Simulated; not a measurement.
# AgMg2La, r2SCAN: a self-consistent calculation at fixed positions

Program: an electronic-structure code (development build), plane waves with its own PAW datasets. The cell is a known structure type with other elements put in, at an estimated volume, with no exact symmetry. It was generated, and needn't be a real material.

## Input

Lengths are in Å, energies in eV and positions fractional. Keys for the starting density, mixing and convergence are left out.

```yaml
crystal:
  lattice:
    - [0.10557163, 3.64501462, 3.6299439]
    - [3.63178398, 0.14013522, 3.59538031]
    - [3.71320784, 3.6918739, 0.05871136]
  atoms:
    - { symbol: Ag, position: [0.010105, 0.984602, 0.997696] }
    - { symbol: Mg, position: [0.252205, 0.267034, 0.23668] }
    - { symbol: Mg, position: [0.75732, 0.753407, 0.743889] }
    - { symbol: La, position: [0.48677, 0.508076, 0.495278] }
kpoints:
  mp_grid: { grid: [5, 5, 4], shift: [0.5, 0.5, 0.5] }
magnetization:
  spin_polarized: false
scf:
  occupations: { method: fermi_dirac, width: 0.0781 }
  lower_state_search: "off"
hamiltonian:
  pseudopotentials: { kind: paw }
  xc: r2scan
basis:
  ecutwfc: 500
```

## Result

- Free energy: -17721.7411 eV per cell, -4430.4353 eV per atom (its zero depends on the PAW datasets)
- Energy extrapolated to zero smearing: -17721.7241 eV per cell
- Valence electrons: 50
- k-points at the start of the run: 50
- Spin: not polarised

Electrons near each atom are the smooth valence density's integral over a sphere (radii in Å: Ag 1.40, Mg 1.40, La 1.40). The spheres may overlap, only waves up to 11 Å⁻¹ are summed, and the values aren't ionic charges.

| Atom | Electrons |
|---|---|
| Ag 1 | 18.04 |
| Mg 2 | 8.97 |
| Mg 3 | 8.97 |
| La 4 | 8.30 |

Long-wave Fourier components of the smooth valence density, as its integral over the cell times exp(-iG·r), in electrons:

| h k l | d, Å | Re | Im |
|---|---|---|---|
| 1 1 1 | 4.274 | 9.15 | 0.34 |
| 0 0 1 | 4.182 | 9.47 | 0.06 |
| 1 0 0 | 4.111 | 9.37 | -1.48 |
| 0 1 0 | 4.058 | 8.38 | 1.81 |
| 0 1 1 | 3.616 | 4.04 | 1.52 |
| 1 0 1 | 3.594 | 4.04 | -0.59 |
| 1 1 0 | 3.582 | 4.10 | 2.07 |
| 1 1 2 | 2.618 | 27.5 | 1.34 |
| 2 1 1 | 2.570 | 27.0 | -0.59 |
| 1 2 1 | 2.552 | 26.7 | 0.35 |
| 1 0 -1 | 2.538 | 26.7 | -1.89 |
| 0 1 -1 | 2.505 | 26.3 | -0.94 |
| 1 -1 0 | 2.486 | 26.1 | -0.91 |
| 1 2 2 | 2.218 | 6.98 | 1.43 |

This state isn't known to be the ground state.
